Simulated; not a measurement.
# S2LaNa, PBE0: a self-consistent calculation at fixed positions

Program: an electronic-structure code (development build), plane waves with its own PAW datasets. The cell is a known structure type with other elements put in, at an estimated volume. It was generated, and needn't be a real material.

## Input

Lengths are in Å, energies in eV and positions fractional. Keys for the starting density, mixing and convergence are left out.

```yaml
crystal:
  lattice:
    - [4.097165, 0.0, 0.0]
    - [-2.048583, 3.548254, 0.0]
    - [-2.048583, 1.182751, 7.021858]
  atoms:
    - { symbol: S, position: [0.23718, 0.76282, 0.71154] }
    - { symbol: S, position: [0.76282, 0.23718, 0.28846] }
    - { symbol: La, position: [0.5, 0.5, 0.5] }
    - { symbol: Na, position: [0.0, 0.0, 0.0] }
kpoints:
  mp_grid: { grid: [3, 3, 2], shift: [0, 0, 0] }
magnetization:
  spin_polarized: false
scf:
  occupations: { method: gaussian, width: 0.0743 }
hamiltonian:
  pseudopotentials: { kind: paw }
  xc: pbe0
basis:
  ecutwfc: 420
```

## Result

The hybrid ran on the mesh above. Its free energy and density were then corrected to a 5×5×3 mesh, by adding the change that a PBE run showed between the two meshes.

- Free energy: -9553.4463 eV per cell, -2388.3616 eV per atom (its zero depends on the PAW datasets)
- Valence electrons: 32
- k-points at the start of the run: 8
- Spin: not polarised

Electrons near each atom are the smooth valence density's integral over a sphere (radii in Å: S 1.32, La 1.40, Na 1.40). The spheres may overlap, only waves up to 11 Å⁻¹ are summed, and the values aren't ionic charges.

| Atom | Electrons |
|---|---|
| S 1 | 5.45 |
| S 2 | 5.45 |
| La 3 | 8.22 |
| Na 4 | 8.16 |

Long-wave Fourier components of the smooth valence density, as its integral over the cell times exp(-iG·r), in electrons:

| h k l | d, Å | Re | Im |
|---|---|---|---|
| 0 0 1 | 7.022 | -3.07 | 0.00 |
| 0 0 2 | 3.511 | 6.04 | 0.00 |
| 1 0 0 | 3.499 | 2.60 | 0.00 |
| 1 -1 -1 | 3.499 | 2.60 | 0.00 |
| 0 1 0 | 3.499 | 2.60 | 0.00 |
| 1 0 -1 | 3.363 | 5.30 | 0.00 |
| 1 -1 0 | 3.363 | 5.30 | 0.00 |
| 0 1 1 | 3.363 | 5.30 | 0.00 |
| 1 0 1 | 2.943 | 15.4 | 0.00 |
| 1 -1 -2 | 2.943 | 15.4 | 0.00 |
| 0 1 -1 | 2.943 | 15.4 | 0.00 |
| 0 1 2 | 2.714 | 4.82 | 0.00 |
| 1 0 -2 | 2.714 | 4.82 | 0.00 |
| 1 -1 1 | 2.714 | 4.82 | 0.00 |

This state isn't known to be the ground state.
